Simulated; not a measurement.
# InMnF6, PBE: a self-consistent calculation at fixed positions

Program: an electronic-structure code (development build), plane waves with its own PAW datasets. The cell is a known structure type with other elements put in, then strained and with its atoms displaced. It was generated, and needn't be a real material.

## Input

Lengths are in Å, energies in eV and positions fractional. Keys for the starting density, mixing and convergence are left out.

```yaml
crystal:
  lattice:
    - [2.766073, 4.63609, 0.271436]
    - [-2.788575, 4.649082, 0.142377]
    - [0.119908, -2.886967, 4.562448]
  atoms:
    - { symbol: In, position: [0.984712, 0.999603, 0.990799] }
    - { symbol: Mn, position: [0.498188, 0.47213, 0.507461] }
    - { symbol: F, position: [0.414395, 0.801763, 0.242517] }
    - { symbol: F, position: [0.979243, 0.428877, 0.243407] }
    - { symbol: F, position: [0.820563, 0.014927, 0.236222] }
    - { symbol: F, position: [0.590261, 0.207985, 0.778518] }
    - { symbol: F, position: [0.926443, 0.585512, 0.758025] }
    - { symbol: F, position: [0.204645, 0.96572, 0.744938] }
kpoints:
  mp_grid: { grid: [4, 4, 4], shift: [0.0, 0.5, 0.0] }
magnetization:
  spin_polarized: false
scf:
  occupations: { method: fermi_dirac }
  lower_state_search: "off"
hamiltonian:
  pseudopotentials: { kind: paw }
  xc: pbe
basis:
  ecutwfc: 420
```

## Result

- Free energy: -14341.1956 eV per cell, -1792.6494 eV per atom (its zero depends on the PAW datasets)
- Energy extrapolated to zero smearing: -14340.9956 eV per cell
- Valence electrons: 70
- k-points at the start of the run: 32
- Spin: not polarised

Electrons near each atom are the smooth valence density's integral over a sphere (radii in Å: In 1.40, Mn 1.40, F 0.96). The spheres may overlap, only waves up to 11 Å⁻¹ are summed, and the values aren't ionic charges.

| Atom | Electrons |
|---|---|
| In 1 | 12.06 |
| Mn 2 | 13.32 |
| F 3 | 6.59 |
| F 4 | 6.61 |
| F 5 | 6.73 |
| F 6 | 6.65 |
| F 7 | 6.60 |
| F 8 | 6.63 |

Long-wave Fourier components of the smooth valence density, as its integral over the cell times exp(-iG·r), in electrons:

| h k l | d, Å | Re | Im |
|---|---|---|---|
| 0 0 1 | 4.683 | -0.06 | 1.02 |
| 1 0 0 | 4.616 | 3.27 | 4.29 |
| 0 1 0 | 4.529 | 2.78 | -0.89 |
| 1 1 -1 | 4.285 | 2.94 | -0.40 |
| 1 1 0 | 4.033 | 18.3 | -0.20 |
| 0 1 -1 | 3.941 | 16.4 | 1.45 |
| 1 0 -1 | 3.783 | 16.5 | 3.59 |
| 1 0 1 | 2.946 | 19.6 | 0.69 |
| 0 1 1 | 2.836 | 20.5 | 0.78 |
| 1 -1 0 | 2.775 | 3.14 | -4.10 |
| 1 2 -1 | 2.706 | 2.34 | 2.71 |
| 2 1 -1 | 2.688 | 1.19 | 5.04 |
| 1 1 -2 | 2.685 | 19.7 | 5.78 |
| 1 1 1 | 2.502 | -6.57 | 0.21 |

This state isn't known to be the ground state.
